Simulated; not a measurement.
# Y2Cr2O8, LDA: a self-consistent calculation at fixed positions

Program: an electronic-structure code (development build), plane waves with its own PAW datasets. The cell is strained, with displaced atoms. It was generated, and needn't be a real material.

## Input

Lengths are in Å, energies in eV and positions fractional. Keys for the starting density, mixing and convergence are left out.

```yaml
crystal:
  lattice:
    - [-3.75377, 3.501539, 3.160315]
    - [3.705091, -3.623864, 3.244106]
    - [3.602785, 3.47288, -3.29949]
  atoms:
    - { symbol: "Y", position: [0.004919, 0.996162, 0.994101] }
    - { symbol: "Y", position: [0.75658, 0.242215, 0.501137] }
    - { symbol: Cr, position: [0.513419, 0.509473, 0.997342] }
    - { symbol: Cr, position: [0.253962, 0.762886, 0.504283] }
    - { symbol: O, position: [0.521806, 0.329115, 0.178415] }
    - { symbol: O, position: [0.097821, 0.406741, 0.334186] }
    - { symbol: O, position: [0.148306, 0.321595, 0.815483] }
    - { symbol: O, position: [0.079083, 0.763212, 0.677465] }
    - { symbol: O, position: [0.246402, 0.91828, 0.321233] }
    - { symbol: O, position: [0.669122, 0.484432, 0.82921] }
    - { symbol: O, position: [0.610052, 0.928417, 0.69631] }
    - { symbol: O, position: [0.665297, 0.841665, 0.168579] }
kpoints:
  mp_grid: { grid: [4, 4, 4], shift: [0.5, 0.0, 0.0] }
magnetization:
  spin_polarized: false
scf:
  occupations: { method: fermi_dirac }
  lower_state_search: "off"
hamiltonian:
  pseudopotentials: { kind: paw }
  xc: lda
basis:
  ecutwfc: 420
```

## Result

- Free energy: -18590.1063 eV per cell, -1549.1755 eV per atom (its zero depends on the PAW datasets)
- Energy extrapolated to zero smearing: -18589.9484 eV per cell
- Valence electrons: 98
- k-points at the start of the run: 32
- Spin: not polarised

Electrons near each atom are the smooth valence density's integral over a sphere (radii in Å: Y 1.40, Cr 1.40, O 0.95). The spheres may overlap, only waves up to 11 Å⁻¹ are summed, and the values aren't ionic charges.

| Atom | Electrons |
|---|---|
| Y 1 | 8.85 |
| Y 2 | 8.83 |
| Cr 3 | 16.66 |
| Cr 4 | 16.32 |
| O 5 | 5.66 |
| O 6 | 5.63 |
| O 7 | 5.72 |
| O 8 | 5.68 |
| O 9 | 5.76 |
| O 10 | 5.75 |
| O 11 | 5.73 |
| O 12 | 5.75 |

Long-wave Fourier components of the smooth valence density, as its integral over the cell times exp(-iG·r), in electrons:

| h k l | d, Å | Re | Im |
|---|---|---|---|
| 1 -1 0 | 5.151 | 0.08 | -0.80 |
| 0 0 1 | 4.936 | 0.50 | 1.38 |
| 1 0 -1 | 4.853 | -6.76 | 7.15 |
| 0 1 -1 | 4.809 | -6.85 | -5.46 |
| 0 1 0 | 4.774 | -4.35 | 6.36 |
| 1 0 0 | 4.623 | -6.09 | -5.00 |
| 1 -1 -1 | 3.651 | 40.7 | -1.15 |
| 1 -1 1 | 3.483 | 38.5 | -0.43 |
| 1 1 -1 | 3.200 | 0.29 | -1.53 |
| 1 -2 0 | 2.932 | -13.1 | 10.5 |
| 2 -1 -1 | 2.923 | -11.1 | -9.65 |
| 1 -2 1 | 2.894 | -8.94 | -10.9 |
| 1 0 -2 | 2.884 | -10.5 | -9.96 |
| 0 1 -2 | 2.832 | -11.8 | 11.9 |

This state isn't known to be the ground state.
